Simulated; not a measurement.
# Zn2As2Ca, PBE: a self-consistent calculation at fixed positions

Program: an electronic-structure code (development build), plane waves with its own PAW datasets. The cell is a known structure type with other elements put in, then strained and with its atoms displaced. It was generated, and needn't be a real material.

## Input

Lengths are in Å, energies in eV and positions fractional. Keys for the starting density, mixing and convergence are left out.

```yaml
crystal:
  lattice:
    - [2.081774, 3.524063, -0.015325]
    - [-2.015925, 3.486044, -0.127183]
    - [0.189367, -0.139288, 6.967382]
  atoms:
    - { symbol: Zn, position: [0.342433, 0.324279, 0.614893] }
    - { symbol: Zn, position: [0.673597, 0.644653, 0.375176] }
    - { symbol: As, position: [0.304223, 0.374363, 0.266555] }
    - { symbol: As, position: [0.665229, 0.659399, 0.732726] }
    - { symbol: Ca, position: [0.987075, 0.982132, 0.993142] }
kpoints:
  mp_grid: { grid: [5, 5, 3], shift: [0.0, 0.0, 0.5] }
magnetization:
  spin_polarized: false
scf:
  occupations: { method: fermi_dirac, width: 0.058 }
  lower_state_search: "off"
hamiltonian:
  pseudopotentials: { kind: paw }
  xc: pbe
basis:
  ecutwfc: 420
```

## Result

- Free energy: -18170.0375 eV per cell, -3634.0075 eV per atom (its zero depends on the PAW datasets)
- Energy extrapolated to zero smearing: -18170.0374 eV per cell
- Valence electrons: 64
- k-points at the start of the run: 38
- Spin: not polarised

Electrons near each atom are the smooth valence density's integral over a sphere (radii in Å: Zn 1.40, As 1.40, Ca 1.40). The spheres may overlap, only waves up to 11 Å⁻¹ are summed, and the values aren't ionic charges.

| Atom | Electrons |
|---|---|
| Zn 1 | 11.42 |
| Zn 2 | 11.46 |
| As 3 | 14.36 |
| As 4 | 14.33 |
| Ca 5 | 8.49 |

Long-wave Fourier components of the smooth valence density, as its integral over the cell times exp(-iG·r), in electrons:

| h k l | d, Å | Re | Im |
|---|---|---|---|
| 0 0 1 | 6.955 | -10.4 | -0.14 |
| 1 0 0 | 3.565 | -12.4 | 0.06 |
| 0 1 0 | 3.503 | -17.2 | 1.25 |
| 1 1 0 | 3.502 | -12.0 | 0.94 |
| 0 0 2 | 3.478 | -14.3 | 0.52 |
| 0 1 -1 | 3.217 | 20.4 | -1.72 |
| 1 0 1 | 3.208 | 4.53 | -1.36 |
| 1 1 -1 | 3.181 | 4.37 | 1.37 |
| 1 0 -1 | 3.139 | 21.6 | 2.38 |
| 1 1 1 | 3.078 | 20.2 | 0.82 |
| 0 1 1 | 3.047 | 7.49 | 4.50 |
| 0 1 -2 | 2.556 | 25.2 | -0.33 |
| 1 0 2 | 2.524 | 1.83 | 1.72 |
| 1 1 -2 | 2.520 | 1.88 | 0.56 |

This state isn't known to be the ground state.
